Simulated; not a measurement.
# Cs3GaF6, PBEsol: a self-consistent calculation at fixed positions

Program: an electronic-structure code (development build), plane waves with its own PAW datasets. The cell matches entry 7713196 of the Crystallography Open Database, at 1.036 times its volume per atom.

## Input

Lengths are in Å, energies in eV and positions fractional. Keys for the starting density, mixing and convergence are left out.

```yaml
crystal:
  lattice:
    - [0.0, 4.779544, 4.779544]
    - [4.779544, 0.0, 4.779544]
    - [4.779544, 4.779544, 0.0]
  atoms:
    - { symbol: Cs, position: [0.75, 0.75, 0.75] }
    - { symbol: Cs, position: [0.25, 0.25, 0.25] }
    - { symbol: Cs, position: [0.0, 0.0, 0.0] }
    - { symbol: Ga, position: [0.5, 0.5, 0.5] }
    - { symbol: F, position: [0.2965, 0.7035, 0.7035] }
    - { symbol: F, position: [0.7035, 0.2965, 0.7035] }
    - { symbol: F, position: [0.7035, 0.2965, 0.2965] }
    - { symbol: F, position: [0.2965, 0.7035, 0.2965] }
    - { symbol: F, position: [0.7035, 0.7035, 0.2965] }
    - { symbol: F, position: [0.2965, 0.2965, 0.7035] }
kpoints:
  mp_grid: { grid: [3, 3, 3], shift: [0.0, 0.0, 0.0] }
magnetization:
  spin_polarized: false
scf:
  occupations: { method: gaussian, width: 0.0123 }
  lower_state_search: "off"
hamiltonian:
  pseudopotentials: { kind: paw }
  xc: pbesol
basis:
  ecutwfc: 420
```

## Result

- Free energy: -25314.3460 eV per cell, -2531.4346 eV per atom (its zero depends on the PAW datasets)
- Energy extrapolated to zero smearing: -25314.3460 eV per cell
- Valence electrons: 82
- k-points at the start of the run: 4
- Spin: not polarised

Electrons near each atom are the smooth valence density's integral over a sphere (radii in Å: Cs 1.40, Ga 1.40, F 0.96). The spheres may overlap, only waves up to 11 Å⁻¹ are summed, and the values aren't ionic charges.

| Atom | Electrons |
|---|---|
| Cs 1 | 6.67 |
| Cs 2 | 6.67 |
| Cs 3 | 6.74 |
| Ga 4 | 12.88 |
| F 5 | 6.69 |
| F 6 | 6.69 |
| F 7 | 6.69 |
| F 8 | 6.69 |
| F 9 | 6.69 |
| F 10 | 6.69 |

Long-wave Fourier components of the smooth valence density, as its integral over the cell times exp(-iG·r), in electrons:

| h k l | d, Å | Re | Im |
|---|---|---|---|
| 0 0 1 | 5.519 | -16.4 | 0.00 |
| 0 1 0 | 5.519 | -16.4 | 0.00 |
| 1 0 0 | 5.519 | -16.4 | 0.00 |
| 1 1 1 | 5.519 | -16.4 | 0.00 |
| 0 1 1 | 4.779 | 20.4 | 0.00 |
| 1 0 1 | 4.779 | 20.4 | 0.00 |
| 1 1 0 | 4.779 | 20.4 | 0.00 |
| 1 2 1 | 3.380 | 12.7 | 0.00 |
| 2 1 1 | 3.380 | 12.7 | 0.00 |
| 0 1 -1 | 3.380 | 12.7 | 0.00 |
| 1 0 -1 | 3.380 | 12.7 | 0.00 |
| 1 1 2 | 3.380 | 12.7 | 0.00 |
| 1 -1 0 | 3.380 | 12.7 | 0.00 |
| 0 1 2 | 2.882 | -3.86 | 0.00 |

This state isn't known to be the ground state.
